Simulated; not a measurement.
# O4Ba2Co2, a composed functional: a self-consistent calculation at fixed positions

Program: an electronic-structure code (development build), plane waves with its own PAW datasets. The cell is a known structure type with other elements put in, at an estimated volume. It was generated, and needn't be a real material.

## Input

Lengths are in Å, energies in eV and positions fractional. Keys for the starting density, mixing and convergence are left out.

```yaml
crystal:
  lattice:
    - [2.891433, 4.633351, 0.0]
    - [2.891433, -4.633351, 0.0]
    - [0.0, 0.0, -4.794687]
  atoms:
    - { symbol: O, position: [0.33, 0.17, 0.75] }
    - { symbol: O, position: [0.67, 0.83, 0.25] }
    - { symbol: O, position: [0.17, 0.33, 0.25] }
    - { symbol: O, position: [0.83, 0.67, 0.75] }
    - { symbol: Ba, position: [0.345, 0.655, 0.75] }
    - { symbol: Ba, position: [0.655, 0.345, 0.25] }
    - { symbol: Co, position: [0.0, 0.0, 0.0] }
    - { symbol: Co, position: [0.0, 0.0, 0.5] }
kpoints:
  mp_grid: { grid: [4, 4, 4], shift: [0.5, 0.5, 0.5] }
magnetization:
  spin_polarized: false
scf:
  occupations: { method: gaussian, width: 0.0717 }
  lower_state_search: "off"
hamiltonian:
  pseudopotentials: { kind: paw }
  xc: { exchange: r2scan, correlation: pbe }
basis:
  ecutwfc: 500
```

## Result

- Free energy: -24468.3645 eV per cell, -3058.5456 eV per atom (its zero depends on the PAW datasets)
- Energy extrapolated to zero smearing: -24468.3571 eV per cell
- Valence electrons: 78
- k-points at the start of the run: 12
- Spin: not polarised

Electrons near each atom are the smooth valence density's integral over a sphere (radii in Å: O 0.95, Ba 1.40, Co 1.39). The spheres may overlap, only waves up to 11 Å⁻¹ are summed, and the values aren't ionic charges.

| Atom | Electrons |
|---|---|
| O 1 | 5.65 |
| O 2 | 5.65 |
| O 3 | 5.65 |
| O 4 | 5.65 |
| Ba 5 | 7.37 |
| Ba 6 | 7.37 |
| Co 7 | 16.93 |
| Co 8 | 16.93 |

Long-wave Fourier components of the smooth valence density, as the integral over the cell of the density times exp(-iG·r), in electrons:

| h k l | d, Å | Re | Im |
|---|---|---|---|
| 0 1 0 | 4.906 | 22.6 | 0.00 |
| 1 0 0 | 4.906 | 22.6 | 0.00 |
| 1 -1 0 | 4.633 | 36.6 | 0.00 |
| 0 1 1 | 3.429 | -7.11 | 0.00 |
| 0 1 -1 | 3.429 | 7.11 | 0.00 |
| 1 0 1 | 3.429 | 7.11 | 0.00 |
| 1 0 -1 | 3.429 | -7.11 | 0.00 |
| 1 -1 1 | 3.332 | 8.65 | 0.00 |
| 1 -1 -1 | 3.332 | -8.65 | 0.00 |
| 1 1 0 | 2.891 | 13.3 | 0.00 |
| 1 -2 0 | 2.725 | 29.1 | 0.00 |
| 2 -1 0 | 2.725 | 29.1 | 0.00 |
| 0 2 0 | 2.453 | 12.5 | 0.00 |
| 2 0 0 | 2.453 | 12.5 | 0.00 |

This state isn't known to be the ground state. Spin polarisation was switched off, and a magnetic state may lie much lower.
